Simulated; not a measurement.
# Mo2Te4, a composed functional: a self-consistent calculation at fixed positions

Program: an electronic-structure code (development build), plane waves with its own PAW datasets. The cell is strained, with displaced atoms. It was generated, and needn't be a real material.

## Input

Lengths are in Å, energies in eV and positions fractional. Keys for the starting density, mixing and convergence are left out.

```yaml
crystal:
  lattice:
    - [1.763991, 2.911138, 0.068782]
    - [-1.752308, 2.904393, 0.086783]
    - [-0.07143, 0.356404, 14.132415]
  atoms:
    - { symbol: Mo, position: [0.304982, 0.353475, 0.255884] }
    - { symbol: Mo, position: [0.668061, 0.713606, 0.750657] }
    - { symbol: Te, position: [0.337063, 0.317502, 0.629773] }
    - { symbol: Te, position: [0.665258, 0.646677, 0.124248] }
    - { symbol: Te, position: [0.328802, 0.347631, 0.879988] }
    - { symbol: Te, position: [0.661072, 0.63658, 0.384735] }
kpoints:
  mp_grid: { grid: [6, 6, 2], shift: [0.5, 0.0, 0.0] }
magnetization:
  spin_polarized: false
scf:
  occupations: { method: fermi_dirac }
  lower_state_search: "off"
hamiltonian:
  pseudopotentials: { kind: paw }
  xc: { exchange: pbe, correlation: pbe }
basis:
  ecutwfc: 420
```

## Result

- Free energy: -37832.5149 eV per cell, -6305.4192 eV per atom (its zero depends on the PAW datasets)
- Energy extrapolated to zero smearing: -37832.5111 eV per cell
- Valence electrons: 92
- k-points at the start of the run: 36
- Spin: not polarised

Electrons near each atom are the smooth valence density's integral over a sphere (radii in Å: Mo 1.40, Te 1.40). The spheres may overlap, only waves up to 11 Å⁻¹ are summed, and the values aren't ionic charges.

| Atom | Electrons |
|---|---|
| Mo 1 | 12.75 |
| Mo 2 | 12.90 |
| Te 3 | 14.36 |
| Te 4 | 14.25 |
| Te 5 | 14.26 |
| Te 6 | 14.26 |

Long-wave Fourier components of the smooth valence density, as its integral over the cell times exp(-iG·r), in electrons:

| h k l | d, Å | Re | Im |
|---|---|---|---|
| 0 0 1 | 14.117 | -0.37 | 0.72 |
| 0 0 2 | 7.059 | -22.9 | 0.91 |
| 0 0 3 | 4.706 | 1.05 | -1.70 |
| 0 0 4 | 3.529 | -24.2 | 3.51 |
| 1 0 0 | 3.014 | -25.7 | -0.77 |
| 0 1 0 | 3.002 | -27.6 | -0.24 |
| 1 0 1 | 2.958 | 8.92 | -1.60 |
| 0 1 1 | 2.958 | 7.18 | 4.93 |
| 1 0 -1 | 2.937 | -7.83 | 0.72 |
| 0 1 -1 | 2.916 | -8.18 | -3.84 |
| 1 1 0 | 2.905 | -25.0 | -0.25 |
| 1 1 1 | 2.875 | -11.2 | -2.70 |
| 0 0 5 | 2.824 | -1.64 | -1.99 |
| 1 1 -1 | 2.817 | 11.5 | 4.72 |

This state isn't known to be the ground state.
